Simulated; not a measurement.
# Se4FGa2, r2SCAN: a self-consistent calculation at fixed positions

Program: an electronic-structure code (development build), plane waves with its own PAW datasets. The cell is a known structure type with other elements put in, at an estimated volume. It was generated, and needn't be a real material.

## Input

Lengths are in Å, energies in eV and positions fractional. Keys for the starting density, mixing and convergence are left out.

```yaml
crystal:
  lattice:
    - [0.0, 5.728245, 0.0]
    - [5.728245, 0.0, 0.0]
    - [2.864123, 2.864123, -5.429521]
  atoms:
    - { symbol: Se, position: [0.382, 0.361, 0.766] }
    - { symbol: Se, position: [0.639, 0.148, 0.234] }
    - { symbol: Se, position: [0.852, 0.873, 0.766] }
    - { symbol: Se, position: [0.127, 0.618, 0.234] }
    - { symbol: F, position: [0.25, 0.75, 0.5] }
    - { symbol: Ga, position: [0.75, 0.25, 0.5] }
    - { symbol: Ga, position: [0.0, 0.0, 0.0] }
kpoints:
  mp_grid: { grid: [4, 4, 4], shift: [0.0, 0.0, 0.5] }
magnetization:
  spin_polarized: false
scf:
  occupations: { method: fermi_dirac, width: 0.0815 }
  lower_state_search: "off"
hamiltonian:
  pseudopotentials: { kind: paw }
  xc: r2scan
basis:
  ecutwfc: 500
```

## Result

- Free energy: -30302.3024 eV per cell, -4328.9003 eV per atom (its zero depends on the PAW datasets)
- Energy extrapolated to zero smearing: -30302.2375 eV per cell
- Valence electrons: 97
- k-points at the start of the run: 12
- Spin: not polarised

Electrons near each atom are the smooth valence density's integral over a sphere (radii in Å: Se 1.40, F 0.96, Ga 1.40). The spheres may overlap, only waves up to 11 Å⁻¹ are summed, and the values aren't ionic charges.

| Atom | Electrons |
|---|---|
| Se 1 | 14.88 |
| Se 2 | 14.88 |
| Se 3 | 14.88 |
| Se 4 | 14.88 |
| F 5 | 6.55 |
| Ga 6 | 12.14 |
| Ga 7 | 12.12 |

Long-wave Fourier components of the smooth valence density, as its integral over the cell times exp(-iG·r), in electrons:

| h k l | d, Å | Re | Im |
|---|---|---|---|
| 0 0 1 | 5.429 | -0.91 | 0.00 |
| 0 1 0 | 5.066 | 9.88 | -7.04 |
| 0 1 1 | 5.066 | 9.88 | 7.04 |
| 1 0 0 | 5.066 | 9.88 | 7.04 |
| 1 0 1 | 5.066 | 9.88 | -7.04 |
| 1 1 1 | 4.051 | -6.27 | 0.00 |
| 1 -1 0 | 4.051 | -6.27 | 0.00 |
| 1 1 0 | 3.247 | 24.5 | 45.1 |
| 1 1 2 | 3.247 | 24.5 | -45.1 |
| 1 -1 1 | 3.247 | 24.5 | 45.1 |
| 1 -1 -1 | 3.247 | 24.5 | -45.1 |
| 0 1 2 | 3.060 | 9.74 | -1.24 |
| 0 1 -1 | 3.060 | 9.74 | 1.24 |
| 1 0 2 | 3.060 | 9.74 | 1.24 |

This state isn't known to be the ground state.
